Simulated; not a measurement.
# Se4Y4F4, r2SCAN: a self-consistent calculation at fixed positions

Program: an electronic-structure code (development build), plane waves with its own PAW datasets. The cell is a known structure type with other elements put in, at an estimated volume, with no exact symmetry. It was generated, and needn't be a real material.

## Input

Lengths are in Å, energies in eV and positions fractional. Keys for the starting density, mixing and convergence are left out.

```yaml
crystal:
  lattice:
    - [9.95238482, 0.12780716, -0.01785405]
    - [0.08141419, 6.40769849, -0.10244297]
    - [-0.00734957, -0.06619666, 4.00594286]
  atoms:
    - { symbol: Se, position: [0.398094, 0.245867, 0.252587] }
    - { symbol: Se, position: [0.570479, 0.750185, 0.765008] }
    - { symbol: Se, position: [0.906777, 0.270486, 0.278178] }
    - { symbol: Se, position: [0.105329, 0.716474, 0.771909] }
    - { symbol: "Y", position: [0.152384, 0.031913, 0.267969] }
    - { symbol: "Y", position: [0.847838, 0.984645, 0.767106] }
    - { symbol: "Y", position: [0.645083, 0.43791, 0.24188] }
    - { symbol: "Y", position: [0.33993, 0.51008, 0.735968] }
    - { symbol: F, position: [0.460738, 0.079299, 0.733904] }
    - { symbol: F, position: [0.536755, 0.883095, 0.241284] }
    - { symbol: F, position: [0.981003, 0.395998, 0.757948] }
    - { symbol: F, position: [0.026809, 0.584477, 0.23021] }
kpoints:
  mp_grid: { grid: [2, 3, 5], shift: [0.0, 0.0, 0.0] }
magnetization:
  spin_polarized: false
scf:
  occupations: { method: gaussian, width: 0.0282 }
  lower_state_search: "off"
hamiltonian:
  pseudopotentials: { kind: paw }
  xc: r2scan
basis:
  ecutwfc: 500
```

## Result

- Free energy: -40593.5659 eV per cell, -3382.7972 eV per atom (its zero depends on the PAW datasets)
- Energy extrapolated to zero smearing: -40593.5659 eV per cell
- Valence electrons: 136
- k-points at the start of the run: 16
- Spin: not polarised

Electrons near each atom are the smooth valence density's integral over a sphere (radii in Å: Se 1.40, Y 1.40, F 0.96). The spheres may overlap, only waves up to 11 Å⁻¹ are summed, and the values aren't ionic charges.

| Atom | Electrons |
|---|---|
| Se 1 | 15.27 |
| Se 2 | 15.10 |
| Se 3 | 15.18 |
| Se 4 | 15.12 |
| Y 5 | 8.77 |
| Y 6 | 8.76 |
| Y 7 | 8.81 |
| Y 8 | 8.97 |
| F 9 | 6.70 |
| F 10 | 6.71 |
| F 11 | 6.71 |
| F 12 | 6.71 |

Long-wave Fourier components of the smooth valence density, as its integral over the cell times exp(-iG·r), in electrons:

| h k l | d, Å | Re | Im |
|---|---|---|---|
| 1 0 0 | 9.950 | -1.07 | -4.59 |
| 0 1 0 | 6.404 | -4.42 | -3.34 |
| 1 1 0 | 5.448 | -4.61 | -1.28 |
| 1 -1 0 | 5.324 | -8.80 | 4.56 |
| 2 0 0 | 4.975 | 34.8 | 1.03 |
| 0 0 1 | 4.004 | 0.99 | 0.02 |
| 2 1 0 | 3.978 | 44.3 | 6.27 |
| 2 -1 0 | 3.881 | -48.2 | -1.05 |
| 1 0 -1 | 3.719 | -2.73 | 1.51 |
| 1 0 1 | 3.711 | 2.87 | -0.72 |
| 0 1 -1 | 3.446 | 37.1 | 6.18 |
| 0 1 1 | 3.347 | -38.4 | 5.06 |
| 3 0 0 | 3.317 | -3.94 | 1.76 |
| 1 1 -1 | 3.273 | 13.9 | 1.65 |

This state isn't known to be the ground state.
